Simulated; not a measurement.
# Bi2O6Al2, PBE: a self-consistent calculation at fixed positions

Program: an electronic-structure code (development build), plane waves with its own PAW datasets. The cell matches entry 4002369 of the Crystallography Open Database, at 1.004 times its volume per atom.

## Input

Lengths are in Å, energies in eV and positions fractional. Keys for the starting density, mixing and convergence are left out.

```yaml
crystal:
  lattice:
    - [2.690899, 4.660769, 0.0]
    - [-2.690899, 4.660769, 0.0]
    - [0.0, -3.107179, 4.469714]
  atoms:
    - { symbol: Bi, position: [0.0, 0.0, 0.0] }
    - { symbol: Bi, position: [0.5, 0.5, 0.5] }
    - { symbol: O, position: [0.4907, 0.4354, 0.8743] }
    - { symbol: O, position: [0.9482, 0.4907, 0.8743] }
    - { symbol: O, position: [0.4354, 0.9482, 0.8743] }
    - { symbol: O, position: [0.4482, 0.9354, 0.3743] }
    - { symbol: O, position: [0.9354, 0.9907, 0.3743] }
    - { symbol: O, position: [0.9907, 0.4482, 0.3743] }
    - { symbol: Al, position: [0.2222, 0.2222, 0.6666] }
    - { symbol: Al, position: [0.7222, 0.7222, 0.1666] }
kpoints:
  mp_grid: { grid: [4, 4, 4], shift: [0.0, 0.0, 0.5] }
magnetization:
  spin_polarized: false
scf:
  occupations: { method: fermi_dirac }
  lower_state_search: "off"
hamiltonian:
  pseudopotentials: { kind: paw }
  xc: pbe
basis:
  ecutwfc: 420
```

## Result

- Free energy: -29278.2657 eV per cell, -2927.8266 eV per atom (its zero depends on the PAW datasets)
- Energy extrapolated to zero smearing: -29278.2657 eV per cell
- Valence electrons: 72
- k-points at the start of the run: 10
- Spin: not polarised

Electrons near each atom are the smooth valence density's integral over a sphere (radii in Å: Bi 1.40, O 0.95, Al 1.40). The spheres may overlap, only waves up to 11 Å⁻¹ are summed, and the values aren't ionic charges.

| Atom | Electrons |
|---|---|
| Bi 1 | 12.69 |
| Bi 2 | 12.69 |
| O 3 | 5.78 |
| O 4 | 5.78 |
| O 5 | 5.78 |
| O 6 | 5.78 |
| O 7 | 5.78 |
| O 8 | 5.78 |
| Al 9 | 3.75 |
| Al 10 | 3.75 |

Long-wave Fourier components of the smooth valence density, as its integral over the cell times exp(-iG·r), in electrons:

| h k l | d, Å | Re | Im |
|---|---|---|---|
| 0 1 -1 | 3.827 | 9.58 | 6.66 |
| 1 0 -1 | 3.827 | 9.58 | 6.66 |
| 1 1 0 | 3.827 | 9.58 | -6.66 |
| 0 1 1 | 2.721 | 9.55 | -6.15 |
| 1 0 1 | 2.721 | 9.55 | -6.15 |
| 1 1 -2 | 2.721 | 9.55 | 6.15 |
| 1 -1 0 | 2.691 | 5.82 | 0.00 |
| 1 2 -1 | 2.691 | 5.82 | 0.00 |
| 2 1 -1 | 2.691 | 5.82 | 0.00 |
| 1 -1 1 | 2.305 | 3.57 | -3.49 |
| 1 -1 -1 | 2.305 | -3.57 | -3.49 |
| 1 2 0 | 2.305 | 3.57 | -3.49 |
| 1 2 -2 | 2.305 | -3.57 | -3.49 |
| 2 1 0 | 2.305 | -3.57 | 3.49 |

This state isn't known to be the ground state.
